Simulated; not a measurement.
# Tl2HgCS4, Hartree-Fock: a self-consistent calculation at fixed positions

Program: an electronic-structure code (development build), plane waves with its own PAW datasets. The cell is a known structure type with other elements put in, then strained and with its atoms displaced. It was generated, and needn't be a real material.

## Input

Lengths are in Å, energies in eV and positions fractional. Keys for the starting density, mixing and convergence are left out.

```yaml
crystal:
  lattice:
    - [-3.622664, 3.842686, 3.467342]
    - [3.500804, -3.55088, 2.982004]
    - [3.909884, 3.838099, -3.124978]
  atoms:
    - { symbol: Tl, position: [0.488094, 0.03707, 0.500208] }
    - { symbol: Tl, position: [0.006798, 0.500943, 0.487744] }
    - { symbol: Hg, position: [0.533042, 0.55289, 0.016858] }
    - { symbol: C, position: [0.966079, 0.993409, 0.984806] }
    - { symbol: S, position: [0.442197, 0.440958, 0.366836] }
    - { symbol: S, position: [0.626212, 0.94086, 0.979841] }
    - { symbol: S, position: [0.099456, 0.079216, 0.646457] }
    - { symbol: S, position: [0.907508, 0.531168, 0.027652] }
kpoints:
  mp_grid: { grid: [2, 2, 2], shift: [0, 0, 0] }
magnetization:
  spin_polarized: false
scf:
  occupations: { method: gaussian, width: 0.0169 }
hamiltonian:
  pseudopotentials: { kind: paw }
  xc: hf
basis:
  ecutwfc: 420
```

## Result

The hybrid ran on the mesh above. Its free energy and density were then corrected to a 4×4×3 mesh, by adding the change that a PBE run showed between the two meshes.

- Free energy: -40090.7421 eV per cell, -5011.3428 eV per atom (its zero depends on the PAW datasets)
- Valence electrons: 74
- k-points at the start of the run: 8
- Spin: not polarised

Electrons near each atom are the smooth valence density's integral over a sphere (radii in Å: Tl 1.40, Hg 1.40, C 1.06, S 1.32). The spheres may overlap, only waves up to 11 Å⁻¹ are summed, and the values aren't ionic charges.

| Atom | Electrons |
|---|---|
| Tl 1 | 11.07 |
| Tl 2 | 11.16 |
| Hg 3 | 18.84 |
| C 4 | 2.93 |
| S 5 | 5.15 |
| S 6 | 5.55 |
| S 7 | 5.16 |
| S 8 | 5.24 |

Long-wave Fourier components of the smooth valence density, as its integral over the cell times exp(-iG·r), in electrons:

| h k l | d, Å | Re | Im |
|---|---|---|---|
| 0 0 1 | 5.534 | 2.61 | -2.23 |
| 1 0 0 | 5.156 | -13.0 | 4.30 |
| 1 -1 0 | 5.114 | 4.05 | 0.20 |
| 1 0 -1 | 4.956 | -13.1 | 7.11 |
| 0 1 0 | 4.748 | -13.2 | 2.01 |
| 0 1 -1 | 4.709 | -12.8 | 2.31 |
| 1 -1 1 | 3.820 | 24.7 | 5.21 |
| 1 -1 -1 | 3.695 | 24.9 | 5.52 |
| 1 1 -1 | 3.213 | 17.9 | -6.41 |
| 1 0 1 | 3.165 | -9.01 | 13.2 |
| 2 -1 0 | 3.052 | -13.4 | -3.07 |
| 0 1 1 | 3.030 | -8.74 | 14.9 |
| 1 0 -2 | 3.027 | -10.1 | 7.56 |
| 0 1 -2 | 2.999 | -10.7 | 5.73 |

This state isn't known to be the ground state.
